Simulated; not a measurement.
# Si2As2Ta2, a composed functional: a self-consistent calculation at fixed positions

Program: an electronic-structure code (development build), plane waves with its own PAW datasets. The cell is strained, with displaced atoms. It was generated, and needn't be a real material.

## Input

Lengths are in Å, energies in eV and positions fractional. Keys for the starting density, mixing and convergence are left out.

```yaml
crystal:
  lattice:
    - [3.610875, 0.064459, -0.041228]
    - [0.064459, 3.507561, -0.034844]
    - [-0.092578, -0.078243, 7.861619]
  atoms:
    - { symbol: Si, position: [0.982597, 0.992194, 0.002214] }
    - { symbol: Si, position: [0.435827, 0.481695, 0.995677] }
    - { symbol: As, position: [0.54069, 0.025091, 0.627584] }
    - { symbol: As, position: [0.023586, 0.450023, 0.390084] }
    - { symbol: Ta, position: [0.514107, 0.014941, 0.242817] }
    - { symbol: Ta, position: [0.033134, 0.464794, 0.720713] }
kpoints:
  mp_grid: { grid: [5, 5, 3], shift: [0.5, 0.5, 0.5] }
magnetization:
  spin_polarized: false
scf:
  occupations: { method: fermi_dirac, width: 0.0286 }
  lower_state_search: "off"
hamiltonian:
  pseudopotentials: { kind: paw }
  xc: { exchange: { pbe: 0.6, rpw86: 0.4 }, correlation: pbe }
basis:
  ecutwfc: 420
```

## Result

- Free energy: -30943.0526 eV per cell, -5157.1754 eV per atom (its zero depends on the PAW datasets)
- Energy extrapolated to zero smearing: -30943.0517 eV per cell
- Valence electrons: 64
- k-points at the start of the run: 38
- Spin: not polarised

Electrons near each atom are the smooth valence density's integral over a sphere (radii in Å: Si 1.40, As 1.40, Ta 1.40). The spheres may overlap, only waves up to 11 Å⁻¹ are summed, and the values aren't ionic charges.

| Atom | Electrons |
|---|---|
| Si 1 | 3.73 |
| Si 2 | 3.76 |
| As 3 | 14.41 |
| As 4 | 14.31 |
| Ta 5 | 11.31 |
| Ta 6 | 11.40 |

Long-wave Fourier components of the smooth valence density, as its integral over the cell times exp(-iG·r), in electrons:

| h k l | d, Å | Re | Im |
|---|---|---|---|
| 0 0 1 | 7.859 | -15.4 | 0.98 |
| 0 0 2 | 3.929 | -10.8 | -4.01 |
| 1 0 0 | 3.608 | 0.23 | -0.28 |
| 0 1 0 | 3.505 | 0.54 | -7.75 |
| 1 0 -1 | 3.308 | -1.74 | -0.90 |
| 1 0 1 | 3.251 | -3.27 | -0.79 |
| 0 1 -1 | 3.224 | 2.12 | 3.94 |
| 0 1 1 | 3.179 | 2.08 | 3.79 |
| 1 0 -2 | 2.688 | -0.89 | -16.6 |
| 0 1 -2 | 2.641 | -3.22 | 17.6 |
| 1 0 2 | 2.628 | 5.83 | 16.4 |
| 0 0 3 | 2.620 | 14.5 | -1.14 |
| 0 1 2 | 2.591 | -1.47 | -15.0 |
| 1 1 0 | 2.561 | -26.5 | 3.46 |

This state isn't known to be the ground state.
